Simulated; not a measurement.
# ORb2Cl6, a composed functional: a self-consistent calculation at fixed positions

Program: an electronic-structure code (development build), plane waves with its own PAW datasets. The cell is a known structure type with other elements put in, at an estimated volume. It was generated, and needn't be a real material.

## Input

Lengths are in Å, energies in eV and positions fractional. Keys for the starting density, mixing and convergence are left out.

```yaml
crystal:
  lattice:
    - [0.0, 4.909235, 4.909235]
    - [4.909235, 0.0, 4.909235]
    - [4.909235, 4.909235, 0.0]
  atoms:
    - { symbol: O, position: [0.0, 0.0, 0.0] }
    - { symbol: Rb, position: [0.25, 0.25, 0.25] }
    - { symbol: Rb, position: [0.75, 0.75, 0.75] }
    - { symbol: Cl, position: [0.765, 0.235, 0.235] }
    - { symbol: Cl, position: [0.235, 0.765, 0.235] }
    - { symbol: Cl, position: [0.235, 0.765, 0.765] }
    - { symbol: Cl, position: [0.765, 0.235, 0.765] }
    - { symbol: Cl, position: [0.235, 0.235, 0.765] }
    - { symbol: Cl, position: [0.765, 0.765, 0.235] }
kpoints:
  mp_grid: { grid: [3, 3, 3], shift: [0.0, 0.0, 0.0] }
magnetization:
  spin_polarized: false
scf:
  occupations: { method: methfessel_paxton, width: 0.0457 }
  lower_state_search: "off"
hamiltonian:
  pseudopotentials: { kind: paw }
  xc: { exchange: { rpw86: 0.85, slater: 0.15 }, correlation: lyp }
basis:
  ecutwfc: 420
```

## Result

- Free energy: -13642.5982 eV per cell, -1515.8442 eV per atom (its zero depends on the PAW datasets)
- Energy extrapolated to zero smearing: -13642.5982 eV per cell
- Valence electrons: 66
- k-points at the start of the run: 4
- Spin: not polarised

Electrons near each atom are the smooth valence density's integral over a sphere (radii in Å: O 0.95, Rb 1.40, Cl 1.28). The spheres may overlap, only waves up to 11 Å⁻¹ are summed, and the values aren't ionic charges.

| Atom | Electrons |
|---|---|
| O 1 | 5.16 |
| Rb 2 | 7.43 |
| Rb 3 | 7.43 |
| Cl 4 | 6.00 |
| Cl 5 | 6.00 |
| Cl 6 | 6.00 |
| Cl 7 | 6.00 |
| Cl 8 | 6.00 |
| Cl 9 | 6.00 |

Long-wave Fourier components of the smooth valence density, as its integral over the cell times exp(-iG·r), in electrons:

| h k l | d, Å | Re | Im |
|---|---|---|---|
| 0 0 1 | 5.669 | 8.61 | 0.00 |
| 0 1 0 | 5.669 | 8.61 | 0.00 |
| 1 0 0 | 5.669 | 8.61 | 0.00 |
| 1 1 1 | 5.669 | 8.61 | 0.00 |
| 0 1 1 | 4.909 | 3.20 | 0.00 |
| 1 0 1 | 4.909 | 3.20 | 0.00 |
| 1 1 0 | 4.909 | 3.20 | 0.00 |
| 0 1 -1 | 3.471 | 6.16 | 0.00 |
| 1 0 -1 | 3.471 | 6.16 | 0.00 |
| 1 1 2 | 3.471 | 6.16 | 0.00 |
| 1 2 1 | 3.471 | 6.16 | 0.00 |
| 1 -1 0 | 3.471 | 6.16 | 0.00 |
| 2 1 1 | 3.471 | 6.16 | 0.00 |
| 0 1 2 | 2.960 | 3.50 | 0.00 |

This state isn't known to be the ground state.
